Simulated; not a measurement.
# C2Th, r2SCAN: a self-consistent calculation at fixed positions

Program: an electronic-structure code (development build), plane waves with its own PAW datasets. The cell is a known structure type with other elements put in, at an estimated volume. It was generated, and needn't be a real material.

## Input

Lengths are in Å, energies in eV and positions fractional. Keys for the starting density, mixing and convergence are left out.

```yaml
crystal:
  lattice:
    - [3.992551, 0.0, 0.0]
    - [-1.996275, 3.457651, 0.0]
    - [0.0, 0.0, 3.786918]
  atoms:
    - { symbol: C, position: [0.3333, 0.6667, 0.5] }
    - { symbol: C, position: [0.6666, 0.3333, 0.5] }
    - { symbol: Th, position: [0.0, 0.0, 0.0] }
kpoints:
  mp_grid: { grid: [5, 5, 5], shift: [0.0, 0.0, 0.5] }
magnetization:
  spin_polarized: false
scf:
  occupations: { method: fermi_dirac, width: 0.0218 }
  lower_state_search: "off"
hamiltonian:
  pseudopotentials: { kind: paw }
  xc: r2scan
basis:
  ecutwfc: 500
```

## Result

- Free energy: -13744.2221 eV per cell, -4581.4074 eV per atom (its zero depends on the PAW datasets)
- Energy extrapolated to zero smearing: -13744.2200 eV per cell
- Valence electrons: 20
- k-points at the start of the run: 27
- Spin: not polarised

Electrons near each atom are the smooth valence density's integral over a sphere (radii in Å: C 1.06, Th 1.40). The spheres may overlap, only waves up to 11 Å⁻¹ are summed, and the values aren't ionic charges.

| Atom | Electrons |
|---|---|
| C 1 | 3.30 |
| C 2 | 3.30 |
| Th 3 | 8.36 |

Long-wave Fourier components of the smooth valence density, as the integral over the cell of the density times exp(-iG·r), in electrons:

| h k l | d, Å | Re | Im |
|---|---|---|---|
| 0 0 1 | 3.787 | -0.10 | 0.00 |
| 0 1 0 | 3.458 | 2.16 | 0.00 |
| 1 0 0 | 3.458 | 2.16 | 0.00 |
| 1 -1 0 | 3.458 | 2.16 | 0.00 |
| 0 1 1 | 2.553 | 4.37 | 0.00 |
| 0 1 -1 | 2.553 | 4.37 | 0.00 |
| 1 -1 1 | 2.553 | 4.37 | 0.00 |
| 1 -1 -1 | 2.553 | 4.37 | 0.00 |
| 1 0 1 | 2.553 | 4.37 | 0.00 |
| 1 0 -1 | 2.553 | 4.37 | 0.00 |
| 1 1 0 | 1.996 | 3.33 | 0.00 |
| 1 -2 0 | 1.996 | 3.33 | 0.00 |
| 2 -1 0 | 1.996 | 3.33 | 0.00 |
| 0 0 2 | 1.893 | 2.22 | 0.00 |

This state isn't known to be the ground state.
